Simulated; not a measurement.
# Bi4O10Ge2, RPBE: a self-consistent calculation at fixed positions

Program: an electronic-structure code (development build), plane waves with its own PAW datasets. The cell is disordered. It was generated, and needn't be a real material.

## Input

Lengths are in Å, energies in eV and positions fractional. Keys for the starting density, mixing and convergence are left out.

```yaml
crystal:
  lattice:
    - [7.6468, 1.76528, -0.710951]
    - [-0.649999, 5.740253, -0.220913]
    - [-0.647226, -0.81335, 5.777959]
  atoms:
    - { symbol: Bi, position: [0.347137, 0.760138, 0.65821] }
    - { symbol: Bi, position: [0.165375, 0.270744, 0.53916] }
    - { symbol: Bi, position: [0.887284, 0.723445, 0.506881] }
    - { symbol: Bi, position: [0.189851, 0.845126, 0.120033] }
    - { symbol: O, position: [0.827574, 0.223843, 0.480554] }
    - { symbol: O, position: [0.292526, 0.207859, 0.980368] }
    - { symbol: O, position: [0.621453, 0.967369, 0.652161] }
    - { symbol: O, position: [0.980989, 0.109849, 0.795025] }
    - { symbol: O, position: [0.912564, 0.226401, 0.154092] }
    - { symbol: O, position: [0.537706, 0.311898, 0.121976] }
    - { symbol: Ge, position: [0.799057, 0.842073, 0.00775] }
    - { symbol: Ge, position: [0.652931, 0.379649, 0.792613] }
    - { symbol: O, position: [0.50869, 0.105587, 0.35528] }
    - { symbol: O, position: [0.576086, 0.656661, 0.118606] }
    - { symbol: O, position: [0.333339, 0.449609, 0.274943] }
    - { symbol: O, position: [0.582331, 0.542097, 0.426651] }
kpoints:
  mp_grid: { grid: [3, 3, 3], shift: [0.5, 0.5, 0.5] }
magnetization:
  spin_polarized: false
scf:
  occupations: { method: fermi_dirac }
  lower_state_search: "off"
hamiltonian:
  pseudopotentials: { kind: paw }
  xc: rpbe
basis:
  ecutwfc: 420
```

## Result

- Free energy: -63907.9081 eV per cell, -3994.2443 eV per atom (its zero depends on the PAW datasets)
- Energy extrapolated to zero smearing: -63907.7094 eV per cell
- Valence electrons: 148
- k-points at the start of the run: 14
- Spin: not polarised

Electrons near each atom are the smooth valence density's integral over a sphere (radii in Å: Bi 1.40, O 0.95, Ge 1.40). The spheres may overlap, only waves up to 11 Å⁻¹ are summed, and the values aren't ionic charges.

| Atom | Electrons |
|---|---|
| Bi 1 | 12.66 |
| Bi 2 | 12.58 |
| Bi 3 | 12.56 |
| Bi 4 | 12.59 |
| O 5 | 5.29 |
| O 6 | 5.30 |
| O 7 | 5.38 |
| O 8 | 5.34 |
| O 9 | 5.32 |
| O 10 | 5.20 |
| Ge 11 | 12.44 |
| Ge 12 | 12.32 |
| O 13 | 5.23 |
| O 14 | 5.33 |
| O 15 | 5.32 |
| O 16 | 5.32 |

Long-wave Fourier components of the smooth valence density, as the integral over the cell of the density times exp(-iG·r), in electrons:

| h k l | d, Å | Re | Im |
|---|---|---|---|
| 1 0 0 | 7.648 | -6.05 | 6.36 |
| 0 1 0 | 5.684 | 3.38 | 0.97 |
| 0 0 1 | 5.661 | -5.77 | 1.91 |
| 1 0 -1 | 5.096 | 4.14 | 3.69 |
| 1 1 0 | 4.755 | 12.4 | -1.92 |
| 1 -1 0 | 4.391 | 16.9 | -3.87 |
| 0 1 -1 | 4.327 | 8.00 | 1.73 |
| 1 1 -1 | 4.193 | 3.50 | 1.10 |
| 1 0 1 | 4.149 | -8.72 | 4.23 |
| 2 0 0 | 3.824 | -13.6 | 0.14 |
| 0 1 1 | 3.755 | 9.85 | 6.41 |
| 2 0 -1 | 3.536 | -12.2 | 2.59 |
| 1 -1 -1 | 3.491 | 12.6 | -3.81 |
| 1 -1 1 | 3.448 | 5.66 | -14.2 |

This state isn't known to be the ground state.
